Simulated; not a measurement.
# ReN6YSr2, r2SCAN: a self-consistent calculation at fixed positions

Program: an electronic-structure code (development build), plane waves with its own PAW datasets. The cell is a known structure type with other elements put in, at an estimated volume. It was generated, and needn't be a real material.

## Input

Lengths are in Å, energies in eV and positions fractional. Keys for the starting density, mixing and convergence are left out.

```yaml
crystal:
  lattice:
    - [0.0, 4.152724, 4.152724]
    - [4.152724, 0.0, 4.152724]
    - [4.152724, 4.152724, 0.0]
  atoms:
    - { symbol: Re, position: [0.0, 0.0, 0.0] }
    - { symbol: "N", position: [0.75, 0.25, 0.25] }
    - { symbol: "N", position: [0.25, 0.75, 0.25] }
    - { symbol: "N", position: [0.25, 0.75, 0.75] }
    - { symbol: "N", position: [0.75, 0.25, 0.75] }
    - { symbol: "N", position: [0.25, 0.25, 0.75] }
    - { symbol: "N", position: [0.75, 0.75, 0.25] }
    - { symbol: "Y", position: [0.5, 0.5, 0.5] }
    - { symbol: Sr, position: [0.25, 0.25, 0.25] }
    - { symbol: Sr, position: [0.75, 0.75, 0.75] }
kpoints:
  mp_grid: { grid: [4, 4, 4], shift: [0.0, 0.0, 0.0] }
magnetization:
  spin_polarized: false
scf:
  occupations: { method: fermi_dirac }
  lower_state_search: "off"
hamiltonian:
  pseudopotentials: { kind: paw }
  xc: r2scan
basis:
  ecutwfc: 500
```

## Result

- Free energy: -24159.7051 eV per cell, -2415.9705 eV per atom (its zero depends on the PAW datasets)
- Energy extrapolated to zero smearing: -24159.5704 eV per cell
- Valence electrons: 76
- k-points at the start of the run: 8
- Spin: not polarised

Electrons near each atom are the smooth valence density's integral over a sphere (radii in Å: Re 1.40, N 1.02, Y 1.40, Sr 1.40). The spheres may overlap, only waves up to 11 Å⁻¹ are summed, and the values aren't ionic charges.

| Atom | Electrons |
|---|---|
| Re 1 | 13.83 |
| N 2 | 4.76 |
| N 3 | 4.76 |
| N 4 | 4.76 |
| N 5 | 4.76 |
| N 6 | 4.76 |
| N 7 | 4.76 |
| Y 8 | 10.06 |
| Sr 9 | 8.00 |
| Sr 10 | 8.00 |

Long-wave Fourier components of the smooth valence density, as its integral over the cell times exp(-iG·r), in electrons:

| h k l | d, Å | Re | Im |
|---|---|---|---|
| 0 0 1 | 4.795 | 3.37 | 0.00 |
| 0 1 0 | 4.795 | 3.37 | 0.00 |
| 1 0 0 | 4.795 | 3.37 | 0.00 |
| 1 1 1 | 4.795 | 3.37 | 0.00 |
| 0 1 1 | 4.153 | 13.5 | 0.00 |
| 1 0 1 | 4.153 | 13.5 | 0.00 |
| 1 1 0 | 4.153 | 13.5 | 0.00 |
| 0 1 -1 | 2.936 | 15.4 | 0.00 |
| 1 0 -1 | 2.936 | 15.4 | 0.00 |
| 1 1 2 | 2.936 | 15.4 | 0.00 |
| 1 2 1 | 2.936 | 15.4 | 0.00 |
| 1 -1 0 | 2.936 | 15.4 | 0.00 |
| 2 1 1 | 2.936 | 15.4 | 0.00 |
| 0 1 2 | 2.504 | 2.18 | 0.00 |

This state isn't known to be the ground state.
